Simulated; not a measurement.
# Al8Eu4, PBE: a self-consistent calculation at fixed positions

Program: an electronic-structure code (development build), plane waves with its own PAW datasets. The cell is strained, with displaced atoms. It was generated, and needn't be a real material.

## Input

Lengths are in Å, energies in eV and positions fractional. Keys for the starting density, mixing and convergence are left out.

```yaml
crystal:
  lattice:
    - [-4.01156, 8.015597, 4.108662]
    - [4.039825, 0.039416, 4.058095]
    - [4.073074, 4.035472, 0.006167]
  atoms:
    - { symbol: Al, position: [0.303486, 0.92102, 0.642617] }
    - { symbol: Al, position: [0.805656, 0.428103, 0.605807] }
    - { symbol: Al, position: [0.063985, 0.680369, 0.638963] }
    - { symbol: Al, position: [0.565638, 0.200922, 0.635745] }
    - { symbol: Al, position: [0.313619, 0.940715, 0.123139] }
    - { symbol: Al, position: [0.814807, 0.459729, 0.102034] }
    - { symbol: Al, position: [0.305666, 0.434576, 0.656909] }
    - { symbol: Al, position: [0.785929, 0.943792, 0.621876] }
    - { symbol: Eu, position: [0.027394, 0.987583, 0.979937] }
    - { symbol: Eu, position: [0.505385, 0.474735, 0.995152] }
    - { symbol: Eu, position: [0.125957, 0.356064, 0.242367] }
    - { symbol: Eu, position: [0.628942, 0.909018, 0.199782] }
kpoints:
  mp_grid: { grid: [2, 4, 4], shift: [0.0, 0.5, 0.5] }
magnetization:
  spin_polarized: false
scf:
  occupations: { method: fermi_dirac }
  lower_state_search: "off"
hamiltonian:
  pseudopotentials: { kind: paw }
  xc: pbe
basis:
  ecutwfc: 420
```

## Result

- Free energy: -39344.7612 eV per cell, -3278.7301 eV per atom (its zero depends on the PAW datasets)
- Energy extrapolated to zero smearing: -39343.1822 eV per cell
- Valence electrons: 92
- k-points at the start of the run: 16
- Spin: not polarised

Electrons near each atom are the smooth valence density's integral over a sphere (radii in Å: Al 1.40, Eu 1.40). The spheres may overlap, only waves up to 11 Å⁻¹ are summed, and the values aren't ionic charges.

| Atom | Electrons |
|---|---|
| Al 1 | 2.06 |
| Al 2 | 2.05 |
| Al 3 | 2.04 |
| Al 4 | 2.12 |
| Al 5 | 2.07 |
| Al 6 | 2.03 |
| Al 7 | 2.07 |
| Al 8 | 2.05 |
| Eu 9 | 14.81 |
| Eu 10 | 14.81 |
| Eu 11 | 14.80 |
| Eu 12 | 14.81 |

Long-wave Fourier components of the smooth valence density, as its integral over the cell times exp(-iG·r), in electrons:

| h k l | d, Å | Re | Im |
|---|---|---|---|
| 1 0 0 | 9.338 | -0.26 | -1.88 |
| 0 1 1 | 4.894 | -0.44 | -0.56 |
| 0 1 0 | 4.875 | 2.85 | -4.25 |
| 1 0 1 | 4.856 | -2.39 | 0.66 |
| 1 1 1 | 4.691 | 17.7 | 24.4 |
| 0 0 1 | 4.682 | 26.7 | -18.3 |
| 2 0 0 | 4.669 | 19.2 | -27.6 |
| 1 -1 0 | 4.630 | 19.8 | 15.5 |
| 1 1 0 | 4.067 | 0.21 | 1.89 |
| 1 -1 -1 | 4.049 | -0.49 | -3.49 |
| 2 0 1 | 4.011 | 0.85 | -6.57 |
| 1 0 -1 | 3.733 | -2.48 | -0.06 |
| 2 1 1 | 3.725 | -0.66 | -2.29 |
| 2 -1 0 | 3.672 | 1.49 | -4.48 |

This state isn't known to be the ground state.
